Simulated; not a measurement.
# As2O8Li6, r2SCAN: a self-consistent calculation at fixed positions

Program: an electronic-structure code (development build), plane waves with its own PAW datasets. The cell is a known structure type with other elements put in, at an estimated volume. It was generated, and needn't be a real material.

## Input

Lengths are in Å, energies in eV and positions fractional. Keys for the starting density, mixing and convergence are left out.

```yaml
crystal:
  lattice:
    - [5.266836, 0.0, 0.0]
    - [0.0, 6.038961, 0.0]
    - [-1.80485, 0.0, 4.948291]
  atoms:
    - { symbol: As, position: [0.25, 0.8645, 0.0] }
    - { symbol: As, position: [0.75, 0.1355, 0.0] }
    - { symbol: O, position: [0.012, 0.6292, 0.749] }
    - { symbol: O, position: [0.488, 0.6292, 0.251] }
    - { symbol: O, position: [0.988, 0.3708, 0.251] }
    - { symbol: O, position: [0.512, 0.3708, 0.749] }
    - { symbol: O, position: [0.498, 0.1156, 0.227] }
    - { symbol: O, position: [0.002, 0.1156, 0.773] }
    - { symbol: O, position: [0.502, 0.8844, 0.773] }
    - { symbol: O, position: [0.998, 0.8844, 0.227] }
    - { symbol: Li, position: [0.75, 0.579, 0.0] }
    - { symbol: Li, position: [0.25, 0.421, 0.0] }
    - { symbol: Li, position: [0.75, 0.816, 0.5] }
    - { symbol: Li, position: [0.25, 0.184, 0.5] }
    - { symbol: Li, position: [0.75, 0.454, 0.5] }
    - { symbol: Li, position: [0.25, 0.546, 0.5] }
kpoints:
  mp_grid: { grid: [4, 3, 4], shift: [0.5, 0.0, 0.5] }
magnetization:
  spin_polarized: false
scf:
  occupations: { method: fermi_dirac }
  lower_state_search: "off"
hamiltonian:
  pseudopotentials: { kind: paw }
  xc: r2scan
basis:
  ecutwfc: 500
```

## Result

- Free energy: -15513.9131 eV per cell, -969.6196 eV per atom (its zero depends on the PAW datasets)
- Energy extrapolated to zero smearing: -15513.9131 eV per cell
- Valence electrons: 96
- k-points at the start of the run: 16
- Spin: not polarised

Electrons near each atom are the smooth valence density's integral over a sphere (radii in Å: As 1.40, O 0.95, Li 1.40). The spheres may overlap, only waves up to 11 Å⁻¹ are summed, and the values aren't ionic charges.

| Atom | Electrons |
|---|---|
| As 1 | 14.19 |
| As 2 | 14.19 |
| O 3 | 5.67 |
| O 4 | 5.67 |
| O 5 | 5.67 |
| O 6 | 5.67 |
| O 7 | 5.57 |
| O 8 | 5.57 |
| O 9 | 5.57 |
| O 10 | 5.57 |
| Li 11 | 3.47 |
| Li 12 | 3.47 |
| Li 13 | 3.42 |
| Li 14 | 3.42 |
| Li 15 | 3.59 |
| Li 16 | 3.59 |

Long-wave Fourier components of the smooth valence density, as the integral over the cell of the density times exp(-iG·r), in electrons:

| h k l | d, Å | Re | Im |
|---|---|---|---|
| 0 1 0 | 6.039 | 11.1 | 0.00 |
| 0 0 1 | 4.948 | 23.0 | 0.00 |
| 0 1 1 | 3.828 | 15.5 | 0.00 |
| 0 1 -1 | 3.828 | 15.5 | 0.00 |
| 1 1 0 | 3.827 | 12.9 | 0.00 |
| 1 -1 0 | 3.827 | -12.9 | 0.00 |
| 1 1 -1 | 3.511 | 18.2 | 0.00 |
| 1 -1 -1 | 3.511 | -18.2 | 0.00 |
| 0 2 0 | 3.019 | 1.25 | 0.00 |
| 1 1 1 | 2.701 | 12.8 | 0.00 |
| 1 -1 1 | 2.701 | -12.8 | 0.00 |
| 2 0 -1 | 2.597 | -15.0 | 0.00 |
| 0 2 1 | 2.578 | -0.63 | 0.00 |
| 0 2 -1 | 2.578 | -0.63 | 0.00 |

This state isn't known to be the ground state.
